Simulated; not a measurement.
# RhNi, PBE: a self-consistent calculation at fixed positions

Program: an electronic-structure code (development build), plane waves with its own PAW datasets. The cell is a known structure type with other elements put in, then strained and with its atoms displaced. It was generated, and needn't be a real material.

## Input

Lengths are in Å, energies in eV and positions fractional. Keys for the starting density, mixing and convergence are left out.

```yaml
crystal:
  lattice:
    - [2.901417, 0.052846, 0.0034]
    - [0.052846, 2.891198, 0.083677]
    - [0.0034, 0.083677, 2.841165]
  atoms:
    - { symbol: Rh, position: [0.019924, 0.012293, 0.988637] }
    - { symbol: Ni, position: [0.497114, 0.491638, 0.478059] }
kpoints:
  mp_grid: { grid: [6, 6, 6], shift: [0.0, 0.5, 0.0] }
magnetization:
  spin_polarized: false
scf:
  occupations: { method: fermi_dirac }
  lower_state_search: "off"
hamiltonian:
  pseudopotentials: { kind: paw }
  xc: pbe
basis:
  ecutwfc: 420
```

## Result

- Free energy: -12242.2337 eV per cell, -6121.1168 eV per atom (its zero depends on the PAW datasets)
- Energy extrapolated to zero smearing: -12242.1758 eV per cell
- Valence electrons: 35
- k-points at the start of the run: 108
- Spin: not polarised

Electrons near each atom are the smooth valence density's integral over a sphere (radii in Å: Rh 1.40, Ni 1.38). The spheres may overlap, only waves up to 11 Å⁻¹ are summed, and the values aren't ionic charges.

| Atom | Electrons |
|---|---|
| Rh 1 | 16.52 |
| Ni 2 | 18.09 |

Long-wave Fourier components of the smooth valence density, as its integral over the cell times exp(-iG·r), in electrons:

| h k l | d, Å | Re | Im |
|---|---|---|---|
| 1 0 0 | 2.900 | -3.08 | -1.55 |
| 0 1 0 | 2.886 | -3.03 | -1.50 |
| 0 0 1 | 2.838 | -2.96 | -1.10 |
| 0 1 1 | 2.085 | 17.7 | 2.00 |
| 1 1 0 | 2.084 | 17.7 | -0.65 |
| 1 0 1 | 2.029 | 17.2 | 1.28 |
| 1 0 -1 | 2.027 | 17.1 | -2.58 |
| 1 -1 0 | 2.009 | 17.2 | -0.68 |
| 0 1 -1 | 1.967 | 16.6 | -1.83 |
| 1 1 1 | 1.715 | -3.83 | -2.54 |
| 1 -1 -1 | 1.672 | -3.91 | 0.94 |
| 1 1 -1 | 1.647 | -4.17 | -0.68 |
| 1 -1 1 | 1.610 | -3.98 | -0.77 |
| 2 0 0 | 1.450 | 10.9 | -0.59 |

This state isn't known to be the ground state.
